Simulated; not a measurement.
# CrCaF6, PBE +U: a self-consistent calculation at fixed positions

Program: an electronic-structure code (development build), plane waves with its own PAW datasets. The cell is strained, with displaced atoms. It was generated, and needn't be a real material.

## Input

Lengths are in Å, energies in eV and positions fractional. Keys for the starting density, mixing and convergence are left out.

```yaml
crystal:
  lattice:
    - [2.704239, 4.678439, 0.002373]
    - [-2.713595, 4.683841, 0.007592]
    - [-0.001496, -3.115673, 4.782487]
  atoms:
    - { symbol: Cr, position: [0.005689, 0.993477, 0.957577] }
    - { symbol: Ca, position: [0.485607, 0.538769, 0.48262] }
    - { symbol: F, position: [0.211467, 0.59647, 0.753477] }
    - { symbol: F, position: [0.942067, 0.21939, 0.799276] }
    - { symbol: F, position: [0.627412, 0.955482, 0.786934] }
    - { symbol: F, position: [0.782292, 0.349954, 0.205487] }
    - { symbol: F, position: [0.115966, 0.7985, 0.273284] }
    - { symbol: F, position: [0.377069, 0.095267, 0.265221] }
kpoints:
  mp_grid: { grid: [4, 4, 4], shift: [0.5, 0.0, 0.5] }
magnetization:
  spin_polarized: true
scf:
  occupations: { method: fermi_dirac, width: 0.0139 }
hamiltonian:
  pseudopotentials: { kind: paw }
  xc: pbe
  hubbard:
    projectors: all-electron-ortho-atomic
    sites: [{ species: Cr, l: d, u_eff: 4.83 }]
basis:
  ecutwfc: 420
```

## Result

- Free energy: -10047.1248 eV per cell, -1255.8906 eV per atom (its zero depends on the PAW datasets)
- Energy extrapolated to zero smearing: -10047.1248 eV per cell
- Valence electrons: 66
- k-points at the start of the run: 32
- Spin: collinear
- Total spin moment of the cell: about 2.0 μB

Electrons near each atom are the smooth valence density's integral over a sphere (radii in Å: Cr 1.40, Ca 1.40, F 0.96). The spheres may overlap, only waves up to 11 Å⁻¹ are summed, and the values aren't ionic charges. The spin moments are the program's own, from other spheres that don't overlap.

| Atom | Electrons | Spin moment, μB |
|---|---|---|
| Cr 1 | 14.34 | 1.61 |
| Ca 2 | 8.61 | 0.00 |
| F 3 | 6.67 | -0.03 |
| F 4 | 6.76 | -0.02 |
| F 5 | 6.69 | -0.02 |
| F 6 | 6.68 | -0.04 |
| F 7 | 6.71 | -0.03 |
| F 8 | 6.66 | -0.03 |

Eigenvalues of the Hubbard occupation matrices (spin up; spin down):

- Cr 1 3d: 0.30 0.35 0.37 0.97 0.97; 0.11 0.12 0.16 0.26 0.27

Long-wave Fourier components of the smooth valence density, as its integral over the cell times exp(-iG·r), in electrons:

| h k l | d, Å | Re | Im |
|---|---|---|---|
| 0 0 1 | 4.786 | 7.22 | 1.75 |
| 0 1 0 | 4.465 | 9.47 | -1.28 |
| 1 0 0 | 4.453 | 8.17 | -2.89 |
| 1 1 -1 | 4.448 | 10.7 | -0.16 |
| 1 1 0 | 3.925 | 20.4 | 0.23 |
| 1 0 -1 | 3.925 | 20.4 | -0.32 |
| 0 1 -1 | 3.923 | 18.1 | -6.31 |
| 0 1 1 | 2.855 | 12.0 | -2.30 |
| 1 0 1 | 2.849 | 12.0 | 7.98 |
| 1 1 -2 | 2.845 | 11.8 | -6.60 |
| 1 -1 0 | 2.709 | -1.73 | 2.17 |
| 1 2 -1 | 2.707 | -1.99 | -4.43 |
| 2 1 -1 | 2.702 | 0.83 | -2.93 |
| 1 1 1 | 2.450 | -1.25 | -1.89 |

This state isn't known to be the ground state.
